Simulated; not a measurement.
# RbCdH3, r2SCAN: a self-consistent calculation at fixed positions

Program: an electronic-structure code (development build), plane waves with its own PAW datasets. The cell is a known structure type with other elements put in, at an estimated volume. It was generated, and needn't be a real material.

## Input

Lengths are in Å, energies in eV and positions fractional. Keys for the starting density, mixing and convergence are left out.

```yaml
crystal:
  lattice:
    - [4.306035, 0.0, 0.0]
    - [0.0, 4.306035, 0.0]
    - [0.0, 0.0, 4.306035]
  atoms:
    - { symbol: Rb, position: [0.0, 0.0, 0.0] }
    - { symbol: Cd, position: [0.5, 0.5, 0.5] }
    - { symbol: H, position: [0.0, 0.5, 0.5] }
    - { symbol: H, position: [0.5, 0.0, 0.5] }
    - { symbol: H, position: [0.5, 0.5, 0.0] }
kpoints:
  mp_grid: { grid: [4, 4, 4], shift: [0.5, 0.5, 0.5] }
magnetization:
  spin_polarized: false
scf:
  occupations: { method: fermi_dirac }
  lower_state_search: "off"
hamiltonian:
  pseudopotentials: { kind: paw }
  xc: r2scan
basis:
  ecutwfc: 500
```

## Result

- Free energy: -11594.3698 eV per cell, -2318.8740 eV per atom (its zero depends on the PAW datasets)
- Energy extrapolated to zero smearing: -11594.3692 eV per cell
- Valence electrons: 32
- k-points at the start of the run: 4
- Spin: not polarised

Electrons near each atom are the smooth valence density's integral over a sphere (radii in Å: Rb 1.40, Cd 1.40, H 0.66). The spheres may overlap, only waves up to 11 Å⁻¹ are summed, and the values aren't ionic charges.

| Atom | Electrons |
|---|---|
| Rb 1 | 7.48 |
| Cd 2 | 18.62 |
| H 3 | 0.62 |
| H 4 | 0.62 |
| H 5 | 0.62 |

Long-wave Fourier components of the smooth valence density, as its integral over the cell times exp(-iG·r), in electrons:

| h k l | d, Å | Re | Im |
|---|---|---|---|
| 0 0 1 | 4.306 | -11.2 | 0.00 |
| 0 1 0 | 4.306 | -11.2 | 0.00 |
| 1 0 0 | 4.306 | -11.2 | 0.00 |
| 0 1 1 | 3.045 | 17.0 | 0.00 |
| 0 1 -1 | 3.045 | 17.0 | 0.00 |
| 1 0 1 | 3.045 | 17.0 | 0.00 |
| 1 0 -1 | 3.045 | 17.0 | 0.00 |
| 1 1 0 | 3.045 | 17.0 | 0.00 |
| 1 -1 0 | 3.045 | 17.0 | 0.00 |
| 1 1 1 | 2.486 | -6.62 | 0.00 |
| 1 1 -1 | 2.486 | -6.62 | 0.00 |
| 1 -1 1 | 2.486 | -6.62 | 0.00 |
| 1 -1 -1 | 2.486 | -6.62 | 0.00 |
| 0 0 2 | 2.153 | 13.9 | 0.00 |

This state isn't known to be the ground state.
